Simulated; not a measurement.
# Ba2MnTeO6, r2SCAN +U: a self-consistent calculation at fixed positions

Program: an electronic-structure code (development build), plane waves with its own PAW datasets. The cell matches entry 4003663 of the Crystallography Open Database, at 1.011 times its volume per atom.

## Input

Lengths are in Å, energies in eV and positions fractional. Keys for the starting density, mixing and convergence are left out.

```yaml
crystal:
  lattice:
    - [0.0, 4.11863, 4.11863]
    - [4.11863, 0.0, 4.11863]
    - [4.11863, 4.11863, 0.0]
  atoms:
    - { symbol: Ba, position: [0.25, 0.25, 0.25] }
    - { symbol: Ba, position: [0.75, 0.75, 0.75] }
    - { symbol: Mn, position: [0.0, 0.0, 0.0] }
    - { symbol: Te, position: [0.5, 0.5, 0.5] }
    - { symbol: O, position: [0.73545, 0.26455, 0.26455] }
    - { symbol: O, position: [0.26455, 0.73545, 0.26455] }
    - { symbol: O, position: [0.26455, 0.73545, 0.73545] }
    - { symbol: O, position: [0.73545, 0.26455, 0.73545] }
    - { symbol: O, position: [0.26455, 0.26455, 0.73545] }
    - { symbol: O, position: [0.73545, 0.73545, 0.26455] }
kpoints:
  mp_grid: { grid: [4, 4, 4], shift: [0.0, 0.0, 0.0] }
magnetization:
  spin_polarized: false
scf:
  occupations: { method: fermi_dirac, width: 0.045 }
  lower_state_search: "off"
hamiltonian:
  pseudopotentials: { kind: paw }
  xc: r2scan
  hubbard:
    projectors: all-electron-ortho-atomic
    sites: [{ species: Mn, l: d, u_eff: 3.87 }]
basis:
  ecutwfc: 500
```

## Result

- Free energy: -26240.6797 eV per cell, -2624.0680 eV per atom (its zero depends on the PAW datasets)
- Energy extrapolated to zero smearing: -26240.6474 eV per cell
- Valence electrons: 87
- k-points at the start of the run: 8
- Spin: not polarised

Electrons near each atom are the smooth valence density's integral over a sphere (radii in Å: Ba 1.40, Mn 1.40, Te 1.40, O 0.95). The spheres may overlap, only waves up to 11 Å⁻¹ are summed, and the values aren't ionic charges.

| Atom | Electrons |
|---|---|
| Ba 1 | 7.37 |
| Ba 2 | 7.37 |
| Mn 3 | 14.19 |
| Te 4 | 15.22 |
| O 5 | 5.75 |
| O 6 | 5.75 |
| O 7 | 5.75 |
| O 8 | 5.75 |
| O 9 | 5.75 |
| O 10 | 5.75 |

Eigenvalues of the Hubbard occupation matrices (for one spin):

- Mn 3 3d: 0.09 0.09 0.87 0.87 0.87

Long-wave Fourier components of the smooth valence density, as its integral over the cell times exp(-iG·r), in electrons:

| h k l | d, Å | Re | Im |
|---|---|---|---|
| 0 0 1 | 4.756 | -2.57 | 0.00 |
| 0 1 0 | 4.756 | -2.57 | 0.00 |
| 1 0 0 | 4.756 | -2.57 | 0.00 |
| 1 1 1 | 4.756 | -2.57 | 0.00 |
| 0 1 1 | 4.119 | 23.2 | 0.00 |
| 1 0 1 | 4.119 | 23.2 | 0.00 |
| 1 1 0 | 4.119 | 23.2 | 0.00 |
| 0 1 -1 | 2.912 | 16.9 | 0.00 |
| 1 0 -1 | 2.912 | 16.9 | 0.00 |
| 1 1 2 | 2.912 | 16.9 | 0.00 |
| 1 2 1 | 2.912 | 16.9 | 0.00 |
| 1 -1 0 | 2.912 | 16.9 | 0.00 |
| 2 1 1 | 2.912 | 16.9 | 0.00 |
| 0 1 2 | 2.484 | 2.16 | 0.00 |

A later search on this cell and these settings reached a state 32 meV per atom lower, so the state above isn't the ground state.
